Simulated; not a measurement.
# Se4Rh2Ni, a composed functional: a self-consistent calculation at fixed positions

Program: an electronic-structure code (development build), plane waves with its own PAW datasets. The cell is a crystal's, with a point defect. It was generated, and needn't be a real material. It carries a charge of -1 e.

## Input

Lengths are in Å, energies in eV and positions fractional. Keys for the starting density, mixing and convergence are left out.

```yaml
crystal:
  lattice:
    - [-0.093721, 3.505313, -0.078833]
    - [6.293188, -0.161345, 0.006194]
    - [-2.986503, 1.94493, -5.605706]
  atoms:
    - { symbol: Se, position: [0.006149, 0.020206, 0.009464] }
    - { symbol: Rh, position: [0.272387, 0.734526, 0.466657] }
    - { symbol: Rh, position: [0.714777, 0.288074, 0.557692] }
    - { symbol: Ni, position: [0.350305, 0.971884, 0.25805] }
    - { symbol: Se, position: [0.639933, 0.016256, 0.730798] }
    - { symbol: Se, position: [0.875852, 0.473773, 0.255752] }
    - { symbol: Se, position: [0.108832, 0.547304, 0.771916] }
kpoints:
  mp_grid: { grid: [6, 3, 3], shift: [0.0, 0.0, 0.0] }
magnetization:
  spin_polarized: false
scf:
  occupations: { method: fermi_dirac }
  lower_state_search: "off"
hamiltonian:
  pseudopotentials: { kind: paw }
  xc: { exchange: { b88: 0.66, slater: 0.34 }, correlation: lyp }
total_charge: -1
basis:
  ecutwfc: 420
```

## Result

- Free energy: -40236.7828 eV per cell, -5748.1118 eV per atom (its zero depends on the PAW datasets)
- Energy extrapolated to zero smearing: -40236.7127 eV per cell
- Valence electrons: 117
- k-points at the start of the run: 28
- Spin: not polarised

Electrons near each atom are the smooth valence density's integral over a sphere (radii in Å: Se 1.40, Rh 1.40, Ni 1.38). The spheres may overlap, only waves up to 11 Å⁻¹ are summed, and the values aren't ionic charges.

| Atom | Electrons |
|---|---|
| Se 1 | 15.38 |
| Rh 2 | 16.71 |
| Rh 3 | 16.57 |
| Ni 4 | 17.69 |
| Se 5 | 15.47 |
| Se 6 | 15.39 |
| Se 7 | 15.33 |

Long-wave Fourier components of the smooth valence density, as the integral over the cell of the density times exp(-iG·r), in electrons:

| h k l | d, Å | Re | Im |
|---|---|---|---|
| 0 1 0 | 5.561 | 11.8 | 1.84 |
| 0 0 1 | 5.559 | -15.3 | -1.32 |
| 0 1 -1 | 5.383 | 8.62 | 1.52 |
| 1 0 1 | 3.380 | 6.34 | -1.07 |
| 1 0 0 | 3.297 | 8.65 | -2.44 |
| 0 1 1 | 3.246 | 16.4 | -5.29 |
| 0 2 -1 | 3.141 | 15.2 | -0.97 |
| 0 1 -2 | 3.140 | 18.0 | 3.00 |
| 1 -1 1 | 3.130 | 5.69 | 2.44 |
| 1 1 0 | 2.989 | 7.68 | -5.43 |
| 0 2 0 | 2.780 | 32.1 | 0.07 |
| 0 0 2 | 2.780 | -16.4 | -1.38 |
| 1 -1 2 | 2.751 | 26.8 | 2.28 |
| 1 -1 0 | 2.704 | -42.4 | -5.05 |

This state isn't known to be the ground state. Spin polarisation was switched off, and a magnetic state may lie much lower.
